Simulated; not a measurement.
# F6KYCs2, PBE: a self-consistent calculation at fixed positions

Program: an electronic-structure code (development build), plane waves with its own PAW datasets. The cell matches entry 1539460 of the Crystallography Open Database, at 1.013 times its volume per atom.

## Input

Lengths are in Å, energies in eV and positions fractional. Keys for the starting density, mixing and convergence are left out.

```yaml
crystal:
  lattice:
    - [0.0, 4.742983, 4.742983]
    - [4.742983, 0.0, 4.742983]
    - [4.742983, 4.742983, 0.0]
  atoms:
    - { symbol: F, position: [0.775, 0.225, 0.225] }
    - { symbol: F, position: [0.225, 0.775, 0.225] }
    - { symbol: F, position: [0.225, 0.775, 0.775] }
    - { symbol: F, position: [0.775, 0.225, 0.775] }
    - { symbol: F, position: [0.225, 0.225, 0.775] }
    - { symbol: F, position: [0.775, 0.775, 0.225] }
    - { symbol: K, position: [0.5, 0.5, 0.5] }
    - { symbol: "Y", position: [0.0, 0.0, 0.0] }
    - { symbol: Cs, position: [0.25, 0.25, 0.25] }
    - { symbol: Cs, position: [0.75, 0.75, 0.75] }
kpoints:
  mp_grid: { grid: [4, 4, 4], shift: [0.0, 0.0, 0.0] }
magnetization:
  spin_polarized: false
scf:
  occupations: { method: fermi_dirac }
  lower_state_search: "off"
hamiltonian:
  pseudopotentials: { kind: paw }
  xc: pbe
basis:
  ecutwfc: 420
```

## Result

- Free energy: -21594.8464 eV per cell, -2159.4846 eV per atom (its zero depends on the PAW datasets)
- Energy extrapolated to zero smearing: -21594.8464 eV per cell
- Valence electrons: 80
- k-points at the start of the run: 8
- Spin: not polarised

Electrons near each atom are the smooth valence density's integral over a sphere (radii in Å: F 0.96, K 1.40, Y 1.40, Cs 1.40). The spheres may overlap, only waves up to 11 Å⁻¹ are summed, and the values aren't ionic charges.

| Atom | Electrons |
|---|---|
| F 1 | 6.72 |
| F 2 | 6.72 |
| F 3 | 6.72 |
| F 4 | 6.72 |
| F 5 | 6.72 |
| F 6 | 6.72 |
| K 7 | 7.88 |
| Y 8 | 9.26 |
| Cs 9 | 6.68 |
| Cs 10 | 6.68 |

Long-wave Fourier components of the smooth valence density, as its integral over the cell times exp(-iG·r), in electrons:

| h k l | d, Å | Re | Im |
|---|---|---|---|
| 0 0 1 | 5.477 | 7.26 | 0.00 |
| 0 1 0 | 5.477 | 7.26 | 0.00 |
| 1 0 0 | 5.477 | 7.26 | 0.00 |
| 1 1 1 | 5.477 | 7.26 | 0.00 |
| 0 1 1 | 4.743 | 17.1 | 0.00 |
| 1 0 1 | 4.743 | 17.1 | 0.00 |
| 1 1 0 | 4.743 | 17.1 | 0.00 |
| 0 1 -1 | 3.354 | 8.24 | 0.00 |
| 1 0 -1 | 3.354 | 8.24 | 0.00 |
| 1 1 2 | 3.354 | 8.24 | 0.00 |
| 1 -1 0 | 3.354 | 8.24 | 0.00 |
| 1 2 1 | 3.354 | 8.24 | 0.00 |
| 2 1 1 | 3.354 | 8.24 | 0.00 |
| 0 1 2 | 2.860 | -1.36 | 0.00 |

This state isn't known to be the ground state.
